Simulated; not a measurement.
# S4Ca2Nb2, PBE: a self-consistent calculation at fixed positions

Program: an electronic-structure code (development build), plane waves with its own PAW datasets. The cell is a known structure type with other elements put in, then strained and with its atoms displaced. It was generated, and needn't be a real material.

## Input

Lengths are in Å, energies in eV and positions fractional. Keys for the starting density, mixing and convergence are left out.

```yaml
crystal:
  lattice:
    - [1.705366, 2.817342, 0.044495]
    - [-1.658151, 2.790082, 0.002827]
    - [0.202048, 0.132483, 15.738788]
  atoms:
    - { symbol: S, position: [0.3264, 0.353996, 0.148788] }
    - { symbol: S, position: [0.672185, 0.658038, 0.655453] }
    - { symbol: S, position: [0.323882, 0.329217, 0.350841] }
    - { symbol: S, position: [0.662935, 0.681769, 0.854668] }
    - { symbol: Ca, position: [0.965602, 0.053529, 0.997686] }
    - { symbol: Ca, position: [0.027305, 0.971823, 0.501527] }
    - { symbol: Nb, position: [0.987405, 0.996149, 0.255655] }
    - { symbol: Nb, position: [0.021693, 0.947104, 0.749434] }
kpoints:
  mp_grid: { grid: [6, 6, 2], shift: [0.0, 0.0, 0.0] }
magnetization:
  spin_polarized: false
scf:
  occupations: { method: fermi_dirac }
  lower_state_search: "off"
hamiltonian:
  pseudopotentials: { kind: paw }
  xc: pbe
basis:
  ecutwfc: 420
```

## Result

- Free energy: -16355.3447 eV per cell, -2044.4181 eV per atom (its zero depends on the PAW datasets)
- Energy extrapolated to zero smearing: -16355.2734 eV per cell
- Valence electrons: 70
- k-points at the start of the run: 40
- Spin: not polarised

Electrons near each atom are the smooth valence density's integral over a sphere (radii in Å: S 1.32, Ca 1.40, Nb 1.40). The spheres may overlap, only waves up to 11 Å⁻¹ are summed, and the values aren't ionic charges.

| Atom | Electrons |
|---|---|
| S 1 | 5.47 |
| S 2 | 5.65 |
| S 3 | 5.63 |
| S 4 | 5.53 |
| Ca 5 | 8.58 |
| Ca 6 | 8.57 |
| Nb 7 | 11.55 |
| Nb 8 | 11.63 |

Long-wave Fourier components of the smooth valence density, as its integral over the cell times exp(-iG·r), in electrons:

| h k l | d, Å | Re | Im |
|---|---|---|---|
| 0 0 1 | 15.733 | -0.18 | 0.30 |
| 0 0 2 | 7.867 | -12.0 | 1.04 |
| 0 0 3 | 5.245 | 1.45 | 0.27 |
| 0 0 4 | 3.933 | 18.7 | -0.21 |
| 0 0 5 | 3.147 | -2.41 | 0.91 |
| 1 0 0 | 2.904 | 18.9 | -0.23 |
| 1 0 1 | 2.872 | -5.99 | 2.07 |
| 0 1 0 | 2.863 | 17.9 | 1.60 |
| 1 0 -1 | 2.841 | 4.96 | 2.20 |
| 0 1 -1 | 2.823 | 7.85 | -2.42 |
| 0 1 1 | 2.811 | -8.82 | -2.36 |
| 1 1 0 | 2.803 | 18.1 | 1.30 |
| 1 1 1 | 2.768 | 5.42 | -0.67 |
| 1 1 -1 | 2.752 | -5.84 | -0.53 |

This state isn't known to be the ground state.
